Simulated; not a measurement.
# Ag3Fe3Te6, PBE: a self-consistent calculation at fixed positions

Program: an electronic-structure code (development build), plane waves with its own PAW datasets. The cell is a slab in vacuum. It was generated, and needn't be a real material.

## Input

Lengths are in Å, energies in eV and positions fractional. Keys for the starting density, mixing and convergence are left out.

```yaml
crystal:
  lattice:
    - [7.586799, 0.0, 0.0]
    - [0.081163, 14.365923, 0.0]
    - [0.0, 0.0, 13.00734]
  atoms:
    - { symbol: Ag, position: [0.313334, 0.773008, 0.10449] }
    - { symbol: Fe, position: [0.03261, 0.470799, 0.020074] }
    - { symbol: Fe, position: [0.334511, 0.252776, 0.087045] }
    - { symbol: Fe, position: [0.023663, 0.054999, 0.199541] }
    - { symbol: Te, position: [0.031058, 0.633225, 0.05639] }
    - { symbol: Te, position: [0.55911, 0.643475, 0.047992] }
    - { symbol: Te, position: [0.819425, 0.442617, 0.150965] }
    - { symbol: Te, position: [0.559979, 0.858357, 0.170935] }
    - { symbol: Te, position: [0.82083, 0.082496, 0.07558] }
    - { symbol: Te, position: [0.036581, 0.872017, 0.183317] }
    - { symbol: Ag, position: [0.281083, 0.077032, 0.074758] }
    - { symbol: Ag, position: [0.284142, 0.421625, 0.140676] }
kpoints:
  mp_grid: { grid: [3, 2, 1], shift: [0.0, 0.0, 0.0] }
magnetization:
  spin_polarized: false
scf:
  occupations: { method: fermi_dirac }
  lower_state_search: "off"
hamiltonian:
  pseudopotentials: { kind: paw }
  xc: pbe
basis:
  ecutwfc: 420
```

## Result

- Free energy: -78076.1687 eV per cell, -6506.3474 eV per atom (its zero depends on the PAW datasets)
- Energy extrapolated to zero smearing: -78075.5630 eV per cell
- Valence electrons: 201
- k-points at the start of the run: 4
- Spin: not polarised

Electrons near each atom are the smooth valence density's integral over a sphere (radii in Å: Ag 1.40, Fe 1.40, Te 1.40). The spheres may overlap, only waves up to 11 Å⁻¹ are summed, and the values aren't ionic charges.

| Atom | Electrons |
|---|---|
| Ag 1 | 18.18 |
| Fe 2 | 15.54 |
| Fe 3 | 14.98 |
| Fe 4 | 15.49 |
| Te 5 | 14.02 |
| Te 6 | 13.89 |
| Te 7 | 14.00 |
| Te 8 | 14.01 |
| Te 9 | 14.07 |
| Te 10 | 13.98 |
| Ag 11 | 17.93 |
| Ag 12 | 17.93 |

Long-wave Fourier components of the smooth valence density, as the integral over the cell of the density times exp(-iG·r), in electrons:

| h k l | d, Å | Re | Im |
|---|---|---|---|
| 0 1 0 | 14.366 | 1.29 | 11.1 |
| 0 0 1 | 13.007 | 142 | -116 |
| 0 1 1 | 9.642 | -3.60 | -8.61 |
| 0 1 -1 | 9.642 | -17.6 | 20.0 |
| 1 0 0 | 7.587 | 21.6 | -38.2 |
| 0 2 0 | 7.183 | 23.1 | -1.20 |
| 1 1 0 | 6.724 | -8.20 | -11.4 |
| 1 -1 0 | 6.693 | 5.86 | 6.40 |
| 1 0 1 | 6.553 | -10.5 | -43.5 |
| 1 0 -1 | 6.553 | 31.6 | -17.7 |
| 0 0 2 | 6.504 | 29.1 | -137 |
| 0 2 1 | 6.288 | 30.2 | -29.8 |
| 0 2 -1 | 6.288 | -4.85 | -2.20 |
| 1 1 1 | 5.973 | -23.9 | -13.7 |

This state isn't known to be the ground state. Spin polarisation was switched off, and a magnetic state may lie much lower.
